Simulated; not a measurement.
# Rh8Fe8, PBE: a self-consistent calculation at fixed positions

Program: an electronic-structure code (development build), plane waves with its own PAW datasets. The cell is disordered. It was generated, and needn't be a real material.

## Input

Lengths are in Å, energies in eV and positions fractional. Keys for the starting density, mixing and convergence are left out.

```yaml
crystal:
  lattice:
    - [6.553251, 1.287406, 0.199368]
    - [0.213159, 6.316511, -0.400905]
    - [0.733171, -0.327984, 5.530438]
  atoms:
    - { symbol: Rh, position: [0.696719, 0.382247, 0.234821] }
    - { symbol: Rh, position: [0.012435, 0.525829, 0.961067] }
    - { symbol: Rh, position: [0.468611, 0.087984, 0.143173] }
    - { symbol: Rh, position: [0.234705, 0.210471, 0.65362] }
    - { symbol: Rh, position: [0.789212, 0.854207, 0.248301] }
    - { symbol: Rh, position: [0.078846, 0.20756, 0.190232] }
    - { symbol: Rh, position: [0.235498, 0.8079, 0.178865] }
    - { symbol: Rh, position: [0.409319, 0.419813, 0.932711] }
    - { symbol: Fe, position: [0.18435, 0.773929, 0.751817] }
    - { symbol: Fe, position: [0.489669, 0.740438, 0.453434] }
    - { symbol: Fe, position: [0.549336, 0.738598, 0.865262] }
    - { symbol: Fe, position: [0.976652, 0.021681, 0.531704] }
    - { symbol: Fe, position: [0.608068, 0.072756, 0.643029] }
    - { symbol: Fe, position: [0.21819, 0.494242, 0.390461] }
    - { symbol: Fe, position: [0.882973, 0.692463, 0.615134] }
    - { symbol: Fe, position: [0.760517, 0.378198, 0.700735] }
kpoints:
  mp_grid: { grid: [3, 3, 4], shift: [0.0, 0.0, 0.0] }
magnetization:
  spin_polarized: false
scf:
  occupations: { method: fermi_dirac }
  lower_state_search: "off"
hamiltonian:
  pseudopotentials: { kind: paw }
  xc: pbe
basis:
  ecutwfc: 420
```

## Result

- Free energy: -87057.4902 eV per cell, -5441.0931 eV per atom (its zero depends on the PAW datasets)
- Energy extrapolated to zero smearing: -87056.9299 eV per cell
- Valence electrons: 264
- k-points at the start of the run: 19
- Spin: not polarised

Electrons near each atom are the smooth valence density's integral over a sphere (radii in Å: Rh 1.40, Fe 1.40). The spheres may overlap, only waves up to 11 Å⁻¹ are summed, and the values aren't ionic charges.

| Atom | Electrons |
|---|---|
| Rh 1 | 16.13 |
| Rh 2 | 16.53 |
| Rh 3 | 16.40 |
| Rh 4 | 16.34 |
| Rh 5 | 16.40 |
| Rh 6 | 16.45 |
| Rh 7 | 16.60 |
| Rh 8 | 16.57 |
| Fe 9 | 15.93 |
| Fe 10 | 15.89 |
| Fe 11 | 16.01 |
| Fe 12 | 16.15 |
| Fe 13 | 15.90 |
| Fe 14 | 15.90 |
| Fe 15 | 16.01 |
| Fe 16 | 15.85 |

Long-wave Fourier components of the smooth valence density, as the integral over the cell of the density times exp(-iG·r), in electrons:

| h k l | d, Å | Re | Im |
|---|---|---|---|
| 1 0 0 | 6.408 | -2.51 | -9.15 |
| 0 1 0 | 6.098 | -6.60 | 12.2 |
| 0 0 1 | 5.461 | -11.6 | 3.10 |
| 1 1 0 | 5.082 | -6.26 | 1.01 |
| 1 0 1 | 4.580 | -19.2 | -14.3 |
| 0 1 -1 | 4.423 | -13.4 | 5.07 |
| 1 -1 0 | 3.960 | -6.04 | 2.62 |
| 1 0 -1 | 3.832 | -7.66 | -11.1 |
| 0 1 1 | 3.787 | -24.0 | -14.7 |
| 1 1 1 | 3.744 | -8.29 | -5.01 |
| 1 1 -1 | 3.697 | -3.71 | -0.59 |
| 1 -1 1 | 3.586 | -0.94 | -16.4 |
| 2 0 0 | 3.204 | -2.76 | -15.9 |
| 2 1 0 | 3.174 | 7.47 | -0.37 |

This state isn't known to be the ground state. Spin polarisation was switched off, and a magnetic state may lie much lower.
